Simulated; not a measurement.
# Bi4Th2, r2SCAN: a self-consistent calculation at fixed positions

Program: an electronic-structure code (development build), plane waves with its own PAW datasets. The cell is strained, with displaced atoms. It was generated, and needn't be a real material.

## Input

Lengths are in Å, energies in eV and positions fractional. Keys for the starting density, mixing and convergence are left out.

```yaml
crystal:
  lattice:
    - [4.48592, 0.058412, -0.024094]
    - [0.058412, 4.530454, -0.006706]
    - [-0.049872, -0.013881, 9.304265]
  atoms:
    - { symbol: Bi, position: [0.003973, 0.988032, 0.006593] }
    - { symbol: Bi, position: [0.512655, 0.460367, 0.009363] }
    - { symbol: Bi, position: [0.495566, 0.981042, 0.639963] }
    - { symbol: Bi, position: [0.969039, 0.480012, 0.374845] }
    - { symbol: Th, position: [0.540676, 0.97933, 0.295198] }
    - { symbol: Th, position: [0.001746, 0.483719, 0.710662] }
kpoints:
  mp_grid: { grid: [4, 4, 2], shift: [0.0, 0.0, 0.5] }
magnetization:
  spin_polarized: false
scf:
  occupations: { method: fermi_dirac }
  lower_state_search: "off"
hamiltonian:
  pseudopotentials: { kind: paw }
  xc: r2scan
basis:
  ecutwfc: 500
```

## Result

- Free energy: -76136.8745 eV per cell, -12689.4791 eV per atom (its zero depends on the PAW datasets)
- Energy extrapolated to zero smearing: -76136.8258 eV per cell
- Valence electrons: 84
- k-points at the start of the run: 16
- Spin: not polarised

Electrons near each atom are the smooth valence density's integral over a sphere (radii in Å: Bi 1.40, Th 1.40). The spheres may overlap, only waves up to 11 Å⁻¹ are summed, and the values aren't ionic charges.

| Atom | Electrons |
|---|---|
| Bi 1 | 12.92 |
| Bi 2 | 12.92 |
| Bi 3 | 13.10 |
| Bi 4 | 13.14 |
| Th 5 | 8.50 |
| Th 6 | 8.48 |

Long-wave Fourier components of the smooth valence density, as the integral over the cell of the density times exp(-iG·r), in electrons:

| h k l | d, Å | Re | Im |
|---|---|---|---|
| 0 0 1 | 9.304 | 3.50 | -0.42 |
| 0 0 2 | 4.652 | 7.87 | -1.60 |
| 0 1 0 | 4.529 | 0.31 | -1.77 |
| 1 0 0 | 4.485 | 0.04 | 4.12 |
| 0 1 -1 | 4.077 | 1.43 | -5.43 |
| 0 1 1 | 4.068 | 0.16 | 2.04 |
| 1 0 -1 | 4.057 | -3.65 | 2.40 |
| 1 0 1 | 4.023 | 2.85 | -4.64 |
| 0 1 -2 | 3.250 | -2.52 | 10.6 |
| 1 0 -2 | 3.246 | 3.85 | -13.3 |
| 0 1 2 | 3.241 | 0.23 | -14.1 |
| 1 1 0 | 3.229 | -8.26 | -1.92 |
| 1 0 2 | 3.212 | -1.10 | 12.4 |
| 1 -1 0 | 3.146 | -8.31 | -1.33 |

This state isn't known to be the ground state.
